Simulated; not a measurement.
# Nd2Cr2As2O2, r2SCAN: a self-consistent calculation at fixed positions

Program: an electronic-structure code (development build), plane waves with its own PAW datasets. The cell is a slab in vacuum. It was generated, and needn't be a real material.

## Input

Lengths are in Å, energies in eV and positions fractional. Keys for the starting density, mixing and convergence are left out.

```yaml
crystal:
  lattice:
    - [3.838866, 0.0, 0.0]
    - [0.286866, -9.015356, 0.0]
    - [0.0, 0.0, 12.065759]
  atoms:
    - { symbol: Nd, position: [0.241014, 0.125136, 0.094204], spin: 3.0 }
    - { symbol: Nd, position: [0.710654, 0.847552, 0.252024], spin: 3.0 }
    - { symbol: Cr, position: [0.72557, 0.505487, 0.083154], spin: 3.0 }
    - { symbol: Cr, position: [0.243981, 0.477251, 0.24448], spin: 3.0 }
    - { symbol: As, position: [0.260314, 0.676215, 0.089423] }
    - { symbol: As, position: [0.718515, 0.315057, 0.247886] }
    - { symbol: O, position: [0.742636, 0.980297, 0.090041] }
    - { symbol: O, position: [0.249821, 0.994777, 0.24046] }
kpoints:
  mp_grid: { grid: [5, 2, 1], shift: [0.5, 0.0, 0.0] }
magnetization:
  spin_polarized: true
scf:
  occupations: { method: fermi_dirac }
hamiltonian:
  pseudopotentials: { kind: paw }
  xc: r2scan
basis:
  ecutwfc: 500
```

## Result

- Free energy: -32326.8694 eV per cell, -4040.8587 eV per atom (its zero depends on the PAW datasets)
- Energy extrapolated to zero smearing: -32326.8168 eV per cell
- Valence electrons: 98
- k-points at the start of the run: 6
- Spin: collinear
- Total spin moment of the cell: about 14.0 μB

Electrons near each atom are the smooth valence density's integral over a sphere (radii in Å: Nd 1.40, Cr 1.40, As 1.40, O 0.95). The spheres may overlap, only waves up to 11 Å⁻¹ are summed, and the values aren't ionic charges. The spin moments are the program's own, from other spheres that don't overlap.

| Atom | Electrons | Spin moment, μB |
|---|---|---|
| Nd 1 | 11.63 | 2.87 |
| Nd 2 | 11.59 | 2.99 |
| Cr 3 | 13.18 | 3.31 |
| Cr 4 | 13.25 | 3.23 |
| As 5 | 14.21 | -0.18 |
| As 6 | 14.24 | -0.17 |
| O 7 | 5.66 | -0.08 |
| O 8 | 5.73 | -0.07 |

Long-wave Fourier components of the smooth valence density, as the integral over the cell of the density times exp(-iG·r), in electrons:

| h k l | d, Å | Re | Im |
|---|---|---|---|
| 0 0 1 | 12.066 | 41.0 | -72.4 |
| 0 1 0 | 9.015 | -10.7 | 0.53 |
| 0 1 1 | 7.222 | -7.11 | 12.1 |
| 0 1 -1 | 7.222 | -2.44 | -2.99 |
| 0 0 2 | 6.033 | -24.2 | -40.3 |
| 0 1 2 | 5.014 | 6.16 | 11.9 |
| 0 1 -2 | 5.014 | -2.08 | 3.66 |
| 0 2 0 | 4.508 | 14.0 | 2.70 |
| 0 2 1 | 4.223 | 19.4 | -24.2 |
| 0 2 -1 | 4.223 | -2.41 | -5.86 |
| 0 0 3 | 4.022 | -6.24 | 0.18 |
| 1 0 0 | 3.837 | -6.15 | -0.56 |
| 0 1 3 | 3.673 | 9.70 | 0.51 |
| 0 1 -3 | 3.673 | -10.8 | 1.00 |

This state isn't known to be the ground state. An open f shell has many self-consistent states, and a run often ends in a higher one.
